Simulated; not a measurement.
# Ba2O6NH3Ga, a composed functional: a self-consistent calculation at fixed positions

Program: an electronic-structure code (development build), plane waves with its own PAW datasets. The cell is a crystal's, with a point defect. It was generated, and needn't be a real material.

## Input

Lengths are in Å, energies in eV and positions fractional. Keys for the starting density, mixing and convergence are left out.

```yaml
crystal:
  lattice:
    - [3.376528, 6.133773, -0.098061]
    - [-3.570733, 6.245897, 0.078576]
    - [-0.097253, -0.006194, 3.970862]
  atoms:
    - { symbol: Ba, position: [0.340413, 0.335921, 0.009139] }
    - { symbol: Ba, position: [0.655598, 0.672923, 0.003424] }
    - { symbol: O, position: [0.186058, 0.994938, 0.983345] }
    - { symbol: O, position: [6.4e-05, 0.821662, 0.006731] }
    - { symbol: O, position: [0.822028, 0.176565, 0.003833] }
    - { symbol: "N", position: [0.000382, 0.003589, 0.982828] }
    - { symbol: O, position: [0.453871, 0.551496, 0.493817] }
    - { symbol: O, position: [0.550724, 0.00299, 0.494737] }
    - { symbol: O, position: [0.005274, 0.446396, 0.503553] }
    - { symbol: H, position: [0.307847, 0.700973, 0.49976] }
    - { symbol: H, position: [0.697894, 0.008399, 0.493281] }
    - { symbol: H, position: [0.006314, 0.301368, 0.499572] }
    - { symbol: Ga, position: [0.762653, 0.194947, 0.422414] }
kpoints:
  mp_grid: { grid: [3, 3, 5], shift: [0.0, 0.0, 0.5] }
magnetization:
  spin_polarized: false
scf:
  occupations: { method: cold, width: 0.0184 }
  lower_state_search: "off"
hamiltonian:
  pseudopotentials: { kind: paw }
  xc: { exchange: r2scan, correlation: pbesol }
basis:
  ecutwfc: 500
```

## Result

- Free energy: -19596.2249 eV per cell, -1507.4019 eV per atom (its zero depends on the PAW datasets)
- Energy extrapolated to zero smearing: -19596.2244 eV per cell
- Valence electrons: 77
- k-points at the start of the run: 23
- Spin: not polarised

Electrons near each atom are the smooth valence density's integral over a sphere (radii in Å: Ba 1.40, O 0.95, N 1.02, H 0.66, Ga 1.40). The spheres may overlap, only waves up to 11 Å⁻¹ are summed, and the values aren't ionic charges.

| Atom | Electrons |
|---|---|
| Ba 1 | 7.34 |
| Ba 2 | 7.32 |
| O 3 | 6.00 |
| O 4 | 5.92 |
| O 5 | 6.30 |
| N 6 | 6.72 |
| O 7 | 5.81 |
| O 8 | 5.75 |
| O 9 | 5.76 |
| H 10 | 0.90 |
| H 11 | 0.97 |
| H 12 | 0.91 |
| Ga 13 | 12.81 |

Long-wave Fourier components of the smooth valence density, as its integral over the cell times exp(-iG·r), in electrons:

| h k l | d, Å | Re | Im |
|---|---|---|---|
| 1 1 0 | 6.187 | 14.3 | 3.08 |
| 0 1 0 | 6.136 | 6.92 | -10.7 |
| 1 0 0 | 5.971 | 2.68 | 11.2 |
| 0 0 1 | 3.967 | 2.20 | -4.79 |
| 1 2 0 | 3.596 | 13.3 | -5.33 |
| 2 1 0 | 3.497 | 4.43 | 7.56 |
| 1 -1 0 | 3.469 | -2.12 | 6.96 |
| 0 1 1 | 3.397 | 5.21 | 7.83 |
| 1 0 -1 | 3.375 | 6.09 | -9.32 |
| 1 1 -1 | 3.346 | 2.20 | 1.57 |
| 1 1 1 | 3.333 | 6.27 | -6.09 |
| 0 1 -1 | 3.269 | 13.3 | 9.10 |
| 1 0 1 | 3.238 | 15.6 | -7.96 |
| 2 2 0 | 3.094 | 17.1 | 4.37 |

This state isn't known to be the ground state.
